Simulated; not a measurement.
# Os4As4S4, r2SCAN: a self-consistent calculation at fixed positions

Program: an electronic-structure code (development build), plane waves with its own PAW datasets. The cell is a known structure type with other elements put in, at an estimated volume. It was generated, and needn't be a real material.

## Input

Lengths are in Å, energies in eV and positions fractional. Keys for the starting density, mixing and convergence are left out.

```yaml
crystal:
  lattice:
    - [5.745271, 0.0, 0.0]
    - [0.0, 5.740134, 0.0]
    - [0.0, 0.0, 5.719585]
  atoms:
    - { symbol: Os, position: [0.9955, 0.2596, 0.0] }
    - { symbol: Os, position: [0.0045, 0.7404, 0.5] }
    - { symbol: Os, position: [0.5045, 0.2596, 0.5] }
    - { symbol: Os, position: [0.4955, 0.7404, 0.0] }
    - { symbol: As, position: [0.3845, 0.6314, 0.3809] }
    - { symbol: As, position: [0.6155, 0.3686, 0.8809] }
    - { symbol: As, position: [0.1155, 0.6314, 0.8809] }
    - { symbol: As, position: [0.8845, 0.3686, 0.3809] }
    - { symbol: S, position: [0.6195, 0.8694, 0.6168] }
    - { symbol: S, position: [0.3805, 0.1306, 0.1168] }
    - { symbol: S, position: [0.8805, 0.8694, 0.1168] }
    - { symbol: S, position: [0.1195, 0.1306, 0.6168] }
kpoints:
  mp_grid: { grid: [3, 3, 3], shift: [0.5, 0.5, 0.5] }
magnetization:
  spin_polarized: false
scf:
  occupations: { method: fermi_dirac }
  lower_state_search: "off"
hamiltonian:
  pseudopotentials: { kind: paw }
  xc: r2scan
basis:
  ecutwfc: 500
```

## Result

- Free energy: -68672.9816 eV per cell, -5722.7485 eV per atom (its zero depends on the PAW datasets)
- Energy extrapolated to zero smearing: -68672.7659 eV per cell
- Valence electrons: 148
- k-points at the start of the run: 8
- Spin: not polarised

Electrons near each atom are the smooth valence density's integral over a sphere (radii in Å: Os 1.40, As 1.40, S 1.32). The spheres may overlap, only waves up to 11 Å⁻¹ are summed, and the values aren't ionic charges.

| Atom | Electrons |
|---|---|
| Os 1 | 15.29 |
| Os 2 | 15.29 |
| Os 3 | 15.29 |
| Os 4 | 15.29 |
| As 5 | 14.70 |
| As 6 | 14.70 |
| As 7 | 14.70 |
| As 8 | 14.70 |
| S 9 | 5.59 |
| S 10 | 5.59 |
| S 11 | 5.59 |
| S 12 | 5.59 |

Long-wave Fourier components of the smooth valence density, as the integral over the cell of the density times exp(-iG·r), in electrons:

| h k l | d, Å | Re | Im |
|---|---|---|---|
| 0 1 0 | 5.740 | -26.2 | 0.00 |
| 1 1 0 | 4.061 | 16.9 | 0.00 |
| 1 -1 0 | 4.061 | -16.9 | 0.00 |
| 1 1 1 | 3.311 | -11.7 | -18.1 |
| 1 1 -1 | 3.311 | 11.7 | -18.1 |
| 1 -1 1 | 3.311 | 11.7 | 18.1 |
| 1 -1 -1 | 3.311 | -11.7 | 18.1 |
| 2 0 0 | 2.873 | 40.1 | 0.00 |
| 0 2 0 | 2.870 | -38.4 | 0.00 |
| 0 0 2 | 2.860 | 38.6 | 29.3 |
| 2 1 0 | 2.569 | -4.56 | 0.00 |
| 2 -1 0 | 2.569 | -4.56 | 0.00 |
| 1 2 0 | 2.567 | -29.0 | 0.00 |
| 1 -2 0 | 2.567 | 29.0 | 0.00 |

This state isn't known to be the ground state.
